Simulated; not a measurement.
# Cs2Au2S2, r2SCAN: a self-consistent calculation at fixed positions

Program: an electronic-structure code (development build), plane waves with its own PAW datasets. The cell is a known structure type with other elements put in, then strained and with its atoms displaced. It was generated, and needn't be a real material.

## Input

Lengths are in Å, energies in eV and positions fractional. Keys for the starting density, mixing and convergence are left out.

```yaml
crystal:
  lattice:
    - [3.420309, 4.165944, 0.105086]
    - [3.343676, -4.103281, 0.064691]
    - [-0.168678, -0.032817, -6.623234]
  atoms:
    - { symbol: Cs, position: [0.369838, 0.616947, 0.758043] }
    - { symbol: Cs, position: [0.625922, 0.371017, 0.254318] }
    - { symbol: Au, position: [0.986942, 0.008501, 0.991683] }
    - { symbol: Au, position: [0.000285, 0.987523, 0.509356] }
    - { symbol: S, position: [0.825595, 0.196926, 0.75498] }
    - { symbol: S, position: [0.205239, 0.797169, 0.240117] }
kpoints:
  mp_grid: { grid: [4, 4, 3], shift: [0.5, 0.0, 0.5] }
magnetization:
  spin_polarized: false
scf:
  occupations: { method: gaussian, width: 0.1427 }
  lower_state_search: "off"
hamiltonian:
  pseudopotentials: { kind: paw }
  xc: r2scan
basis:
  ecutwfc: 500
```

## Result

- Free energy: -39515.4850 eV per cell, -6585.9142 eV per atom (its zero depends on the PAW datasets)
- Energy extrapolated to zero smearing: -39515.4850 eV per cell
- Valence electrons: 68
- k-points at the start of the run: 24
- Spin: not polarised

Electrons near each atom are the smooth valence density's integral over a sphere (radii in Å: Cs 1.40, Au 1.40, S 1.32). The spheres may overlap, only waves up to 11 Å⁻¹ are summed, and the values aren't ionic charges.

| Atom | Electrons |
|---|---|
| Cs 1 | 6.71 |
| Cs 2 | 6.70 |
| Au 3 | 18.10 |
| Au 4 | 17.94 |
| S 5 | 5.72 |
| S 6 | 5.37 |

Long-wave Fourier components of the smooth valence density, as the integral over the cell of the density times exp(-iG·r), in electrons:

| h k l | d, Å | Re | Im |
|---|---|---|---|
| 0 0 1 | 6.617 | 0.65 | 1.86 |
| 1 0 0 | 5.279 | 27.2 | 0.82 |
| 0 1 0 | 5.186 | 26.3 | 0.16 |
| 1 0 -1 | 4.221 | 0.43 | -1.63 |
| 0 1 -1 | 4.149 | -0.74 | -3.05 |
| 1 -1 0 | 4.134 | 22.7 | 1.52 |
| 1 0 1 | 4.038 | -0.45 | 3.20 |
| 0 1 1 | 4.018 | 0.80 | -0.03 |
| 1 -1 -1 | 3.520 | 11.7 | 0.96 |
| 1 -1 1 | 3.492 | -12.2 | 5.27 |
| 1 1 0 | 3.378 | 39.1 | 1.25 |
| 0 0 2 | 3.308 | 11.8 | 0.18 |
| 1 1 -1 | 3.072 | 0.28 | -1.88 |
| 1 1 1 | 2.949 | 0.38 | 0.72 |

This state isn't known to be the ground state.
